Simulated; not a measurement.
# In2N2, PBE: a self-consistent calculation at fixed positions

Program: an electronic-structure code (development build), plane waves with its own PAW datasets. The cell is a slab in vacuum. It was generated, and needn't be a real material.

## Input

Lengths are in Å, energies in eV and positions fractional. Keys for the starting density, mixing and convergence are left out.

```yaml
crystal:
  lattice:
    - [3.538785, 0.0, 0.0]
    - [-1.729345, 3.065889, 0.0]
    - [0.0, 0.0, 18.458659]
  atoms:
    - { symbol: In, position: [0.403829, 0.717405, 0.246326] }
    - { symbol: In, position: [0.708265, 0.424788, 0.110428] }
    - { symbol: "N", position: [0.350985, 0.644609, 0.048507] }
    - { symbol: "N", position: [0.731973, 0.36242, 0.212843] }
kpoints:
  mp_grid: { grid: [6, 6, 1], shift: [0.0, 0.0, 0.0] }
magnetization:
  spin_polarized: false
scf:
  occupations: { method: fermi_dirac }
  lower_state_search: "off"
hamiltonian:
  pseudopotentials: { kind: paw }
  xc: pbe
basis:
  ecutwfc: 420
```

## Result

- Free energy: -11959.0834 eV per cell, -2989.7708 eV per atom (its zero depends on the PAW datasets)
- Energy extrapolated to zero smearing: -11959.0346 eV per cell
- Valence electrons: 36
- k-points at the start of the run: 20
- Spin: not polarised

Electrons near each atom are the smooth valence density's integral over a sphere (radii in Å: In 1.40, N 1.02). The spheres may overlap, only waves up to 11 Å⁻¹ are summed, and the values aren't ionic charges.

| Atom | Electrons |
|---|---|
| In 1 | 11.65 |
| In 2 | 11.85 |
| N 3 | 4.46 |
| N 4 | 4.99 |

Long-wave Fourier components of the smooth valence density, as its integral over the cell times exp(-iG·r), in electrons:

| h k l | d, Å | Re | Im |
|---|---|---|---|
| 0 0 1 | 18.459 | 16.0 | -27.1 |
| 0 0 2 | 9.229 | -10.1 | -17.3 |
| 0 0 3 | 6.153 | -6.29 | 1.31 |
| 0 0 4 | 4.615 | 4.73 | -3.16 |
| 0 0 5 | 3.692 | -3.53 | -11.3 |
| 1 0 0 | 3.082 | -10.8 | 3.83 |
| 0 0 6 | 3.076 | -13.2 | -1.17 |
| 0 1 0 | 3.066 | -12.8 | 4.00 |
| 1 -1 0 | 3.048 | -7.89 | 0.27 |
| 1 0 1 | 3.040 | -0.69 | 12.2 |
| 1 0 -1 | 3.040 | -6.65 | -4.80 |
| 0 1 1 | 3.025 | -4.34 | 8.22 |
| 0 1 -1 | 3.025 | -11.1 | -9.27 |
| 1 -1 1 | 3.007 | -1.99 | 3.56 |

This state isn't known to be the ground state.
